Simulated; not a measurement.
# Y4Pd4Tl2, PBE: a self-consistent calculation at fixed positions

Program: an electronic-structure code (development build), plane waves with its own PAW datasets. The cell is a known structure type with other elements put in, then strained and with its atoms displaced. It was generated, and needn't be a real material.

## Input

Lengths are in Å, energies in eV and positions fractional. Keys for the starting density, mixing and convergence are left out.

```yaml
crystal:
  lattice:
    - [7.697539, -0.049178, -0.000883]
    - [-0.049178, 7.775612, -0.054759]
    - [-0.00042, -0.026067, 3.709364]
  atoms:
    - { symbol: "Y", position: [0.186335, 0.663443, 0.531147] }
    - { symbol: "Y", position: [0.305935, 0.158587, 0.497471] }
    - { symbol: "Y", position: [0.837757, 0.32045, 0.476003] }
    - { symbol: "Y", position: [0.671943, 0.821685, 0.49323] }
    - { symbol: Pd, position: [0.376637, 0.865364, 0.939219] }
    - { symbol: Pd, position: [0.145883, 0.360084, 0.996904] }
    - { symbol: Pd, position: [0.610817, 0.09348, 0.974916] }
    - { symbol: Pd, position: [0.860122, 0.627496, 0.958267] }
    - { symbol: Tl, position: [0.980717, 0.98106, 0.979036] }
    - { symbol: Tl, position: [0.482658, 0.485919, 0.950354] }
kpoints:
  mp_grid: { grid: [3, 3, 5], shift: [0.5, 0.5, 0.5] }
magnetization:
  spin_polarized: false
scf:
  occupations: { method: fermi_dirac }
  lower_state_search: "off"
hamiltonian:
  pseudopotentials: { kind: paw }
  xc: pbe
basis:
  ecutwfc: 420
```

## Result

- Free energy: -66181.4643 eV per cell, -6618.1464 eV per atom (its zero depends on the PAW datasets)
- Energy extrapolated to zero smearing: -66181.3605 eV per cell
- Valence electrons: 142
- k-points at the start of the run: 23
- Spin: not polarised

Electrons near each atom are the smooth valence density's integral over a sphere (radii in Å: Y 1.40, Pd 1.40, Tl 1.40). The spheres may overlap, only waves up to 11 Å⁻¹ are summed, and the values aren't ionic charges.

| Atom | Electrons |
|---|---|
| Y 1 | 8.93 |
| Y 2 | 8.94 |
| Y 3 | 8.81 |
| Y 4 | 8.97 |
| Pd 5 | 17.49 |
| Pd 6 | 17.43 |
| Pd 7 | 17.42 |
| Pd 8 | 17.35 |
| Tl 9 | 11.39 |
| Tl 10 | 11.38 |

Long-wave Fourier components of the smooth valence density, as its integral over the cell times exp(-iG·r), in electrons:

| h k l | d, Å | Re | Im |
|---|---|---|---|
| 0 1 0 | 7.775 | 3.01 | 2.88 |
| 1 0 0 | 7.697 | -3.02 | -2.44 |
| 1 -1 0 | 5.505 | -11.6 | 4.97 |
| 1 1 0 | 5.435 | -21.5 | 0.88 |
| 0 2 0 | 3.887 | 3.42 | 2.69 |
| 2 0 0 | 3.849 | -3.02 | 4.31 |
| 0 0 1 | 3.709 | 43.0 | 14.6 |
| 1 -2 0 | 3.488 | -23.3 | 4.41 |
| 2 -1 0 | 3.467 | 24.3 | -2.55 |
| 1 2 0 | 3.452 | 13.2 | 4.29 |
| 2 1 0 | 3.432 | -13.8 | -3.14 |
| 0 1 -1 | 3.366 | 7.81 | 0.48 |
| 1 0 -1 | 3.342 | -4.43 | 3.91 |
| 1 0 1 | 3.341 | -0.88 | -3.86 |

This state isn't known to be the ground state.
